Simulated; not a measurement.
# CuF2, a composed functional: a self-consistent calculation at fixed positions

Program: an electronic-structure code (development build), plane waves with its own PAW datasets. The cell is a known structure type with other elements put in, at an estimated volume. It was generated, and needn't be a real material.

## Input

Lengths are in Å, energies in eV and positions fractional. Keys for the starting density, mixing and convergence are left out.

```yaml
crystal:
  lattice:
    - [0.0, 0.0, 2.94299263]
    - [0.0, -3.93477107, 1.47149632]
    - [6.1447106, 0.0, -1.47149632]
  atoms:
    - { symbol: Cu, position: [0.75, 0.5, 0.5] }
    - { symbol: F, position: [0.15, 0.5, 0.3] }
    - { symbol: F, position: [0.35, 0.5, 0.7] }
kpoints:
  mp_grid: { grid: [7, 5, 3], shift: [0.0, 0.0, 0.0] }
magnetization:
  spin_polarized: false
scf:
  occupations: { method: gaussian, width: 0.056 }
  lower_state_search: "off"
hamiltonian:
  pseudopotentials: { kind: paw }
  xc:
    exchange: { pbe: { weight: 1.0, kappa: 0.651, mu: 0.1384 } }
    correlation: pbe
basis:
  ecutwfc: 420
```

## Result

- Free energy: -8187.4381 eV per cell, -2729.1460 eV per atom (its zero depends on the PAW datasets)
- Energy extrapolated to zero smearing: -8187.4337 eV per cell
- Valence electrons: 33
- k-points at the start of the run: 53
- Spin: not polarised

Electrons near each atom are the smooth valence density's integral over a sphere (radii in Å: Cu 1.40, F 0.96). The spheres may overlap, only waves up to 11 Å⁻¹ are summed, and the values aren't ionic charges.

| Atom | Electrons |
|---|---|
| Cu 1 | 18.92 |
| F 2 | 6.64 |
| F 3 | 6.64 |

Long-wave Fourier components of the smooth valence density, as its integral over the cell times exp(-iG·r), in electrons:

| h k l | d, Å | Re | Im |
|---|---|---|---|
| 0 0 1 | 6.145 | -21.4 | 0.00 |
| 0 1 0 | 3.935 | -28.0 | 0.00 |
| 0 1 1 | 3.314 | 18.5 | 0.00 |
| 0 1 -1 | 3.314 | 18.5 | 0.00 |
| 0 0 2 | 3.072 | 5.70 | 0.00 |
| 1 0 0 | 2.690 | 0.00 | 5.41 |
| 1 0 -1 | 2.690 | 0.00 | -5.41 |
| 1 1 0 | 2.690 | 0.00 | -5.41 |
| 1 1 -1 | 2.690 | 0.00 | 5.41 |
| 0 1 2 | 2.422 | -5.41 | 0.00 |
| 0 1 -2 | 2.422 | -5.41 | 0.00 |
| 1 0 1 | 2.287 | 0.00 | -15.3 |
| 1 1 1 | 2.287 | 0.00 | 15.3 |
| 1 0 -2 | 2.287 | 0.00 | 15.3 |

This state isn't known to be the ground state.
